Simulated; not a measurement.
# Li4Cl4, PBE: a self-consistent calculation at fixed positions

Program: an electronic-structure code (development build), plane waves with its own PAW datasets. The cell is strained, with displaced atoms. It was generated, and needn't be a real material.

## Input

Lengths are in Å, energies in eV and positions fractional. Keys for the starting density, mixing and convergence are left out.

```yaml
crystal:
  lattice:
    - [-2.571714, 4.908424, 2.538014]
    - [2.628865, -2.466226, 5.157209]
    - [2.581158, 2.450851, 0.016166]
  atoms:
    - { symbol: Li, position: [0.981579, 0.994638, 0.020222] }
    - { symbol: Li, position: [0.986101, 0.477784, 0.511773] }
    - { symbol: Li, position: [0.488022, 0.743859, 0.709745] }
    - { symbol: Li, position: [0.499445, 0.254092, 0.228908] }
    - { symbol: Cl, position: [0.271254, 0.405452, 0.840229] }
    - { symbol: Cl, position: [0.255148, 0.874937, 0.368509] }
    - { symbol: Cl, position: [0.739732, 0.13762, 0.626911] }
    - { symbol: Cl, position: [0.755416, 0.610176, 0.169308] }
kpoints:
  mp_grid: { grid: [3, 3, 5], shift: [0.0, 0.5, 0.0] }
magnetization:
  spin_polarized: false
scf:
  occupations: { method: fermi_dirac }
  lower_state_search: "off"
hamiltonian:
  pseudopotentials: { kind: paw }
  xc: pbe
basis:
  ecutwfc: 420
```

## Result

- Free energy: -5151.0307 eV per cell, -643.8788 eV per atom (its zero depends on the PAW datasets)
- Energy extrapolated to zero smearing: -5151.0307 eV per cell
- Valence electrons: 40
- k-points at the start of the run: 23
- Spin: not polarised

Electrons near each atom are the smooth valence density's integral over a sphere (radii in Å: Li 1.40, Cl 1.28). The spheres may overlap, only waves up to 11 Å⁻¹ are summed, and the values aren't ionic charges.

| Atom | Electrons |
|---|---|
| Li 1 | 2.61 |
| Li 2 | 2.86 |
| Li 3 | 2.89 |
| Li 4 | 2.80 |
| Cl 5 | 6.30 |
| Cl 6 | 6.28 |
| Cl 7 | 6.29 |
| Cl 8 | 6.30 |

Long-wave Fourier components of the smooth valence density, as its integral over the cell times exp(-iG·r), in electrons:

| h k l | d, Å | Re | Im |
|---|---|---|---|
| 0 1 0 | 6.201 | -1.64 | -0.09 |
| 1 0 0 | 5.820 | -1.20 | 0.31 |
| 1 -1 0 | 4.644 | -1.40 | -0.42 |
| 1 1 0 | 3.932 | 1.70 | 0.39 |
| 0 0 1 | 3.436 | -1.77 | -0.37 |
| 1 0 1 | 3.365 | 1.50 | -0.92 |
| 0 1 1 | 3.110 | 1.36 | -0.87 |
| 0 2 0 | 3.101 | 1.42 | 0.44 |
| 1 -1 1 | 2.982 | -1.87 | -0.96 |
| 1 -2 0 | 2.946 | -6.37 | -0.93 |
| 1 1 1 | 2.934 | -6.59 | 2.42 |
| 0 1 -1 | 2.911 | -5.99 | 0.50 |
| 2 0 0 | 2.910 | -6.32 | 1.99 |
| 2 -1 0 | 2.820 | 0.93 | -0.55 |

This state isn't known to be the ground state.
